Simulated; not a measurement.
# Re4O8, LDA: a self-consistent calculation at fixed positions

Program: an electronic-structure code (development build), plane waves with its own PAW datasets. The cell is disordered. It was generated, and needn't be a real material.

## Input

Lengths are in Å, energies in eV and positions fractional. Keys for the starting density, mixing and convergence are left out.

```yaml
crystal:
  lattice:
    - [5.909209, 0.643992, 1.350179]
    - [0.130201, 5.415713, 0.554788]
    - [-1.309271, -0.31194, 5.224466]
  atoms:
    - { symbol: Re, position: [0.949363, 0.282481, 0.436811] }
    - { symbol: Re, position: [0.543044, 0.514201, 0.079265] }
    - { symbol: Re, position: [0.375283, 0.77298, 0.564517] }
    - { symbol: Re, position: [0.912824, 0.735882, 0.789016] }
    - { symbol: O, position: [0.760506, 0.078684, 0.072422] }
    - { symbol: O, position: [0.208696, 0.851938, 0.122486] }
    - { symbol: O, position: [0.956044, 0.722165, 0.261391] }
    - { symbol: O, position: [0.433504, 0.107349, 0.241697] }
    - { symbol: O, position: [0.342811, 0.239975, 0.623429] }
    - { symbol: O, position: [0.710691, 0.940345, 0.397934] }
    - { symbol: O, position: [0.653286, 0.158039, 0.73132] }
    - { symbol: O, position: [0.136963, 0.103643, 0.849643] }
kpoints:
  mp_grid: { grid: [3, 4, 4], shift: [0.0, 0.0, 0.0] }
magnetization:
  spin_polarized: false
scf:
  occupations: { method: fermi_dirac, width: 0.0438 }
  lower_state_search: "off"
hamiltonian:
  pseudopotentials: { kind: paw }
  xc: lda
basis:
  ecutwfc: 420
```

## Result

- Free energy: -46825.7673 eV per cell, -3902.1473 eV per atom (its zero depends on the PAW datasets)
- Energy extrapolated to zero smearing: -46825.7173 eV per cell
- Valence electrons: 108
- k-points at the start of the run: 26
- Spin: not polarised

Electrons near each atom are the smooth valence density's integral over a sphere (radii in Å: Re 1.40, O 0.95). The spheres may overlap, only waves up to 11 Å⁻¹ are summed, and the values aren't ionic charges.

| Atom | Electrons |
|---|---|
| Re 1 | 12.78 |
| Re 2 | 12.83 |
| Re 3 | 12.83 |
| Re 4 | 12.83 |
| O 5 | 5.27 |
| O 6 | 5.25 |
| O 7 | 5.26 |
| O 8 | 5.24 |
| O 9 | 5.23 |
| O 10 | 5.28 |
| O 11 | 5.24 |
| O 12 | 5.23 |

Long-wave Fourier components of the smooth valence density, as the integral over the cell of the density times exp(-iG·r), in electrons:

| h k l | d, Å | Re | Im |
|---|---|---|---|
| 1 0 0 | 6.023 | -0.31 | 5.48 |
| 0 0 1 | 5.389 | -5.64 | -0.53 |
| 0 1 0 | 5.379 | 10.0 | 5.68 |
| 1 1 0 | 4.354 | 6.46 | -0.09 |
| 1 0 -1 | 4.083 | -6.38 | 0.61 |
| 1 0 1 | 3.952 | 0.08 | 8.55 |
| 0 1 1 | 3.885 | -6.56 | 5.74 |
| 1 -1 0 | 3.740 | -1.12 | -4.07 |
| 0 1 -1 | 3.733 | -1.46 | 2.49 |
| 1 1 1 | 3.401 | 7.10 | 3.68 |
| 1 1 -1 | 3.372 | 13.4 | 12.3 |
| 1 -1 -1 | 3.144 | 10.9 | -19.5 |
| 2 0 0 | 3.011 | 8.03 | 13.4 |
| 1 -1 1 | 3.006 | 17.4 | -10.6 |

This state isn't known to be the ground state.
